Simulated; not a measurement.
# PrNb6Sn6, PBEsol: a self-consistent calculation at fixed positions

Program: an electronic-structure code (development build), plane waves with its own PAW datasets. The cell is a known structure type with other elements put in, then strained and with its atoms displaced. It was generated, and needn't be a real material.

## Input

Lengths are in Å, energies in eV and positions fractional. Keys for the starting density, mixing and convergence are left out.

```yaml
crystal:
  lattice:
    - [2.865058, 4.871288, -0.144973]
    - [-2.881607, 4.880843, -0.163173]
    - [0.030073, -0.293955, 9.351746]
  atoms:
    - { symbol: Pr, position: [0.021544, 0.005318, 0.510709] }
    - { symbol: Nb, position: [0.54119, 0.444235, 0.265633] }
    - { symbol: Nb, position: [0.475886, 0.008662, 0.227103] }
    - { symbol: Nb, position: [0.047914, 0.495965, 0.256429] }
    - { symbol: Nb, position: [0.031012, 0.513288, 0.788824] }
    - { symbol: Nb, position: [0.493128, 0.934433, 0.736939] }
    - { symbol: Nb, position: [0.500512, 0.459767, 0.74528] }
    - { symbol: Sn, position: [0.945252, 0.062639, 0.158894] }
    - { symbol: Sn, position: [0.999901, 0.927459, 0.829679] }
    - { symbol: Sn, position: [0.672555, 0.626239, 0.002151] }
    - { symbol: Sn, position: [0.308548, 0.328193, 0.993357] }
    - { symbol: Sn, position: [0.659851, 0.656956, 0.457886] }
    - { symbol: Sn, position: [0.350693, 0.305381, 0.480049] }
kpoints:
  mp_grid: { grid: [4, 4, 2], shift: [0.5, 0.0, 0.5] }
magnetization:
  spin_polarized: false
scf:
  occupations: { method: fermi_dirac, width: 0.0203 }
  lower_state_search: "off"
hamiltonian:
  pseudopotentials: { kind: paw }
  xc: pbesol
basis:
  ecutwfc: 420
```

## Result

- Free energy: -69507.8902 eV per cell, -5346.7608 eV per atom (its zero depends on the PAW datasets)
- Energy extrapolated to zero smearing: -69507.8762 eV per cell
- Valence electrons: 175
- k-points at the start of the run: 16
- Spin: not polarised

Electrons near each atom are the smooth valence density's integral over a sphere (radii in Å: Pr 1.40, Nb 1.40, Sn 1.40). The spheres may overlap, only waves up to 11 Å⁻¹ are summed, and the values aren't ionic charges.

| Atom | Electrons |
|---|---|
| Pr 1 | 10.48 |
| Nb 2 | 11.96 |
| Nb 3 | 11.63 |
| Nb 4 | 11.67 |
| Nb 5 | 12.00 |
| Nb 6 | 11.43 |
| Nb 7 | 11.56 |
| Sn 8 | 12.55 |
| Sn 9 | 12.73 |
| Sn 10 | 12.52 |
| Sn 11 | 12.73 |
| Sn 12 | 12.74 |
| Sn 13 | 12.70 |

Long-wave Fourier components of the smooth valence density, as its integral over the cell times exp(-iG·r), in electrons:

| h k l | d, Å | Re | Im |
|---|---|---|---|
| 0 0 1 | 9.338 | 3.80 | -3.66 |
| 0 1 0 | 4.956 | -13.6 | -4.65 |
| 1 0 0 | 4.942 | -11.3 | -1.95 |
| 1 1 0 | 4.869 | -9.68 | 3.28 |
| 0 0 2 | 4.669 | -16.6 | 9.33 |
| 0 1 -1 | 4.447 | 10.3 | -1.72 |
| 1 1 -1 | 4.433 | 2.75 | 0.00 |
| 1 0 -1 | 4.417 | 2.30 | -1.56 |
| 1 0 1 | 4.321 | 12.8 | 4.84 |
| 0 1 1 | 4.311 | -13.9 | 1.91 |
| 1 1 1 | 4.210 | -6.13 | 4.86 |
| 1 1 -2 | 3.481 | -0.62 | -1.84 |
| 0 1 -2 | 3.463 | 2.69 | 11.5 |
| 1 0 -2 | 3.440 | -4.38 | -1.69 |

This state isn't known to be the ground state.
